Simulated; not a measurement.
# Sc3Ag3Sn3, PBE: a self-consistent calculation at fixed positions

Program: an electronic-structure code (development build), plane waves with its own PAW datasets. The cell matches entry 4307156 of the Crystallography Open Database, at 1.018 times its volume per atom.

## Input

Lengths are in Å, energies in eV and positions fractional. Keys for the starting density, mixing and convergence are left out.

```yaml
crystal:
  lattice:
    - [3.562054, 6.169657, 0.0]
    - [-3.562054, 6.169657, 0.0]
    - [0.0, 0.0, 4.364799]
  atoms:
    - { symbol: Sc, position: [0.5618, 0.4382, 0.5] }
    - { symbol: Sc, position: [0.4382, 0.0, 0.5] }
    - { symbol: Sc, position: [0.0, 0.5618, 0.5] }
    - { symbol: Ag, position: [0.2434, 0.7566, 0.0] }
    - { symbol: Ag, position: [0.7566, 0.0, 0.0] }
    - { symbol: Ag, position: [0.0, 0.2434, 0.0] }
    - { symbol: Sn, position: [0.6667, 0.6666, 0.0] }
    - { symbol: Sn, position: [0.3333, 0.3334, 0.0] }
    - { symbol: Sn, position: [0.0, 0.0, 0.5] }
kpoints:
  mp_grid: { grid: [3, 3, 4], shift: [0.0, 0.0, 0.0] }
magnetization:
  spin_polarized: false
scf:
  occupations: { method: fermi_dirac }
  lower_state_search: "off"
hamiltonian:
  pseudopotentials: { kind: paw }
  xc: pbe
basis:
  ecutwfc: 420
```

## Result

- Free energy: -47255.8977 eV per cell, -5250.6553 eV per atom (its zero depends on the PAW datasets)
- Energy extrapolated to zero smearing: -47255.8535 eV per cell
- Valence electrons: 132
- k-points at the start of the run: 12
- Spin: not polarised

Electrons near each atom are the smooth valence density's integral over a sphere (radii in Å: Sc 1.40, Ag 1.40, Sn 1.40). The spheres may overlap, only waves up to 11 Å⁻¹ are summed, and the values aren't ionic charges.

| Atom | Electrons |
|---|---|
| Sc 1 | 9.41 |
| Sc 2 | 9.41 |
| Sc 3 | 9.41 |
| Ag 4 | 18.18 |
| Ag 5 | 18.18 |
| Ag 6 | 18.18 |
| Sn 7 | 12.48 |
| Sn 8 | 12.48 |
| Sn 9 | 12.41 |

Long-wave Fourier components of the smooth valence density, as its integral over the cell times exp(-iG·r), in electrons:

| h k l | d, Å | Re | Im |
|---|---|---|---|
| 0 1 0 | 6.170 | 10.5 | 0.00 |
| 1 1 0 | 6.170 | 10.5 | 0.00 |
| 1 0 0 | 6.170 | 10.5 | 0.00 |
| 0 0 1 | 4.365 | 32.6 | 0.00 |
| 0 1 1 | 3.563 | 2.64 | 0.00 |
| 0 1 -1 | 3.563 | 2.64 | 0.00 |
| 1 0 1 | 3.563 | 2.65 | 0.00 |
| 1 0 -1 | 3.563 | 2.65 | 0.00 |
| 1 1 1 | 3.563 | 2.65 | 0.00 |
| 1 1 -1 | 3.563 | 2.65 | 0.00 |
| 1 2 0 | 3.562 | 7.10 | 16.5 |
| 1 -1 0 | 3.562 | 7.10 | 16.5 |
| 2 1 0 | 3.562 | 7.10 | -16.5 |
| 0 2 0 | 3.085 | 2.70 | 0.00 |

This state isn't known to be the ground state.
